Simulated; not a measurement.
# PbDyAu, PBEsol: a self-consistent calculation at fixed positions

Program: an electronic-structure code (development build), plane waves with its own PAW datasets. The cell is strained, with displaced atoms. It was generated, and needn't be a real material.

## Input

Lengths are in Å, energies in eV and positions fractional. Keys for the starting density, mixing and convergence are left out.

```yaml
crystal:
  lattice:
    - [-0.086035, 3.343039, 3.279027]
    - [3.313442, -0.068724, 3.261716]
    - [3.292279, 3.304565, -0.047561]
  atoms:
    - { symbol: Pb, position: [0.994617, 0.019567, 0.988429] }
    - { symbol: Dy, position: [0.505233, 0.495354, 0.494208] }
    - { symbol: Au, position: [0.270452, 0.249754, 0.227392] }
kpoints:
  mp_grid: { grid: [5, 5, 5], shift: [0.5, 0.5, 0.5] }
magnetization:
  spin_polarized: false
scf:
  occupations: { method: methfessel_paxton, width: 0.2706 }
  lower_state_search: "off"
hamiltonian:
  pseudopotentials: { kind: paw }
  xc: pbesol
basis:
  ecutwfc: 420
```

## Result

- Free energy: -35256.4184 eV per cell, -11752.1395 eV per atom (its zero depends on the PAW datasets)
- Energy extrapolated to zero smearing: -35256.3304 eV per cell
- Valence electrons: 53
- k-points at the start of the run: 63
- Spin: not polarised

Electrons near each atom are the smooth valence density's integral over a sphere (radii in Å: Pb 1.40, Dy 1.40, Au 1.40). The spheres may overlap, only waves up to 11 Å⁻¹ are summed, and the values aren't ionic charges.

| Atom | Electrons |
|---|---|
| Pb 1 | 12.19 |
| Dy 2 | 17.98 |
| Au 3 | 18.05 |

Long-wave Fourier components of the smooth valence density, as the integral over the cell of the density times exp(-iG·r), in electrons:

| h k l | d, Å | Re | Im |
|---|---|---|---|
| 1 0 0 | 3.901 | -7.20 | -13.2 |
| 0 1 0 | 3.874 | -5.43 | -15.7 |
| 0 0 1 | 3.844 | -3.40 | -13.7 |
| 1 1 1 | 3.770 | -5.56 | 13.2 |
| 1 0 1 | 3.357 | 9.12 | 0.77 |
| 0 1 1 | 3.344 | 9.24 | -1.35 |
| 1 1 0 | 3.294 | 9.11 | 0.83 |
| 1 -1 0 | 2.408 | 25.3 | -0.98 |
| 1 0 -1 | 2.370 | 24.7 | -3.36 |
| 0 1 -1 | 2.362 | 24.7 | -2.41 |
| 2 1 1 | 2.340 | 24.6 | -0.92 |
| 1 1 2 | 2.332 | 24.4 | 2.39 |
| 1 2 1 | 2.324 | 24.4 | 0.03 |
| 1 -1 -1 | 2.042 | -2.56 | 8.15 |

This state isn't known to be the ground state. Spin polarisation was switched off, and a magnetic state may lie much lower.
